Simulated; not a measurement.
# CsNbO3, PBE +U with spin-orbit coupling: a self-consistent calculation at fixed positions

Program: an electronic-structure code (development build), plane waves with its own PAW datasets. The cell is a known structure type with other elements put in, then strained and with its atoms displaced. It was generated, and needn't be a real material.

## Input

Lengths are in Å, energies in eV and positions fractional. Keys for the starting density, mixing and convergence are left out.

```yaml
crystal:
  lattice:
    - [-3.963365, -0.076406, -0.015936]
    - [-0.04402, -2.986697, 2.827532]
    - [0.067431, 3.139146, 2.978898]
  atoms:
    - { symbol: Cs, position: [0.994291, 0.992898, 0.994106] }
    - { symbol: Nb, position: [0.501953, 0.53491, 0.530515], spin: 1, spin_axis: [0.01558, 0.72529, 0.68827] }
    - { symbol: O, position: [0.997715, 0.490917, 0.463156] }
    - { symbol: O, position: [0.487964, 0.965498, 0.502654] }
    - { symbol: O, position: [0.499523, 0.498941, 0.969067] }
kpoints:
  mp_grid: { grid: [5, 5, 4], shift: [0.5, 0.5, 0.5] }
magnetization:
  noncollinear: true
  spin_orbit: true
scf:
  occupations: { method: fermi_dirac }
hamiltonian:
  pseudopotentials: { kind: paw_fr }
  xc: pbe
  hubbard:
    projectors: all-electron-ortho-atomic
    sites: [{ species: Nb, l: d, u: 2.26, j: 0.68 }]
basis:
  ecutwfc: 420
```

## Result

- Free energy: -11932.5973 eV per cell, -2386.5195 eV per atom (its zero depends on the PAW datasets)
- Energy extrapolated to zero smearing: -11932.5973 eV per cell
- Valence electrons: 40
- k-points at the start of the run: 100
- Spin: spinor wavefunctions, with every site's spin moment under 0.01 μB

Electrons near each atom are the smooth valence density's integral over a sphere (radii in Å: Cs 1.40, Nb 1.40, O 0.95). The spheres may overlap, only waves up to 11 Å⁻¹ are summed, and the values aren't ionic charges.

| Atom | Electrons |
|---|---|
| Cs 1 | 6.84 |
| Nb 2 | 12.07 |
| O 3 | 5.75 |
| O 4 | 5.80 |
| O 5 | 5.70 |

Eigenvalues of the Hubbard occupation matrices (spin and orbital together):

- Nb 2 4d: 0.29 0.29 0.30 0.30 0.31 0.31 0.34 0.34 0.35 0.35

Long-wave Fourier components of the smooth valence density, as the integral over the cell of the density times exp(-iG·r), in electrons:

| h k l | d, Å | Re | Im |
|---|---|---|---|
| 0 0 1 | 4.320 | -8.80 | 1.85 |
| 0 1 0 | 4.106 | -8.87 | 2.95 |
| 1 0 0 | 3.961 | -8.79 | -0.06 |
| 0 1 -1 | 3.058 | 5.43 | -1.17 |
| 1 0 -1 | 2.966 | 5.01 | 3.45 |
| 0 1 1 | 2.900 | 4.24 | -2.93 |
| 1 1 0 | 2.880 | 4.69 | -2.84 |
| 1 0 1 | 2.875 | 4.72 | -2.81 |
| 1 -1 0 | 2.822 | 4.39 | 2.09 |
| 1 1 -1 | 2.466 | 7.88 | 0.15 |
| 1 -1 1 | 2.378 | 7.61 | 0.79 |
| 1 -1 -1 | 2.348 | 7.80 | -4.24 |
| 1 1 1 | 2.333 | 7.61 | 5.09 |
| 0 0 2 | 2.160 | 14.5 | 1.18 |

This state isn't known to be the ground state.
